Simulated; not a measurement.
# Eu2Au2K2O6, PBE: a self-consistent calculation at fixed positions

Program: an electronic-structure code (development build), plane waves with its own PAW datasets. The cell is disordered. It was generated, and needn't be a real material.

## Input

Lengths are in Å, energies in eV and positions fractional. Keys for the starting density, mixing and convergence are left out.

```yaml
crystal:
  lattice:
    - [6.122205, 0.591247, 0.785039]
    - [0.446879, 6.020587, 0.79636]
    - [-1.273671, -0.014354, 5.477428]
  atoms:
    - { symbol: Eu, position: [0.29253, 0.341972, 0.364917] }
    - { symbol: Eu, position: [0.832019, 0.191801, 0.508592] }
    - { symbol: Au, position: [0.846807, 0.603951, 0.204522] }
    - { symbol: Au, position: [0.595811, 0.303094, 0.968351] }
    - { symbol: K, position: [0.783389, 0.685707, 0.692603] }
    - { symbol: K, position: [0.272516, 0.9975, 0.938739] }
    - { symbol: O, position: [0.406382, 0.926744, 0.534312] }
    - { symbol: O, position: [0.487251, 0.664691, 0.246783] }
    - { symbol: O, position: [0.148548, 0.864369, 0.539336] }
    - { symbol: O, position: [0.409887, 0.572407, 0.682581] }
    - { symbol: O, position: [0.942688, 0.228191, 0.09277] }
    - { symbol: O, position: [0.808259, 0.943313, 0.017963] }
kpoints:
  mp_grid: { grid: [3, 3, 3], shift: [0.0, 0.0, 0.0] }
magnetization:
  spin_polarized: false
scf:
  occupations: { method: fermi_dirac }
  lower_state_search: "off"
hamiltonian:
  pseudopotentials: { kind: paw }
  xc: pbe
basis:
  ecutwfc: 420
```

## Result

- Free energy: -50288.9373 eV per cell, -4190.7448 eV per atom (its zero depends on the PAW datasets)
- Energy extrapolated to zero smearing: -50288.0851 eV per cell
- Valence electrons: 126
- k-points at the start of the run: 14
- Spin: not polarised

Electrons near each atom are the smooth valence density's integral over a sphere (radii in Å: Eu 1.40, Au 1.40, K 1.40, O 0.95). The spheres may overlap, only waves up to 11 Å⁻¹ are summed, and the values aren't ionic charges.

| Atom | Electrons |
|---|---|
| Eu 1 | 14.72 |
| Eu 2 | 14.77 |
| Au 3 | 17.89 |
| Au 4 | 17.86 |
| K 5 | 8.01 |
| K 6 | 7.96 |
| O 7 | 5.40 |
| O 8 | 5.41 |
| O 9 | 5.40 |
| O 10 | 5.40 |
| O 11 | 5.49 |
| O 12 | 5.46 |

Long-wave Fourier components of the smooth valence density, as its integral over the cell times exp(-iG·r), in electrons:

| h k l | d, Å | Re | Im |
|---|---|---|---|
| 1 0 0 | 6.049 | -4.99 | 17.7 |
| 0 1 0 | 5.936 | -9.97 | -13.1 |
| 0 0 1 | 5.548 | -0.86 | -14.2 |
| 1 1 0 | 4.726 | 8.22 | -4.13 |
| 1 0 -1 | 4.365 | -8.30 | 23.9 |
| 0 1 1 | 4.343 | -4.59 | 10.9 |
| 1 -1 0 | 3.874 | 5.68 | -12.6 |
| 1 0 1 | 3.859 | -3.10 | 5.92 |
| 0 1 -1 | 3.814 | 1.57 | -18.3 |
| 1 1 1 | 3.610 | -1.52 | 19.2 |
| 1 1 -1 | 3.586 | 1.39 | -12.4 |
| 1 -1 -1 | 3.452 | -0.82 | -13.4 |
| 2 0 0 | 3.025 | -15.5 | 27.3 |
| 0 2 0 | 2.968 | -13.5 | -3.04 |

This state isn't known to be the ground state.
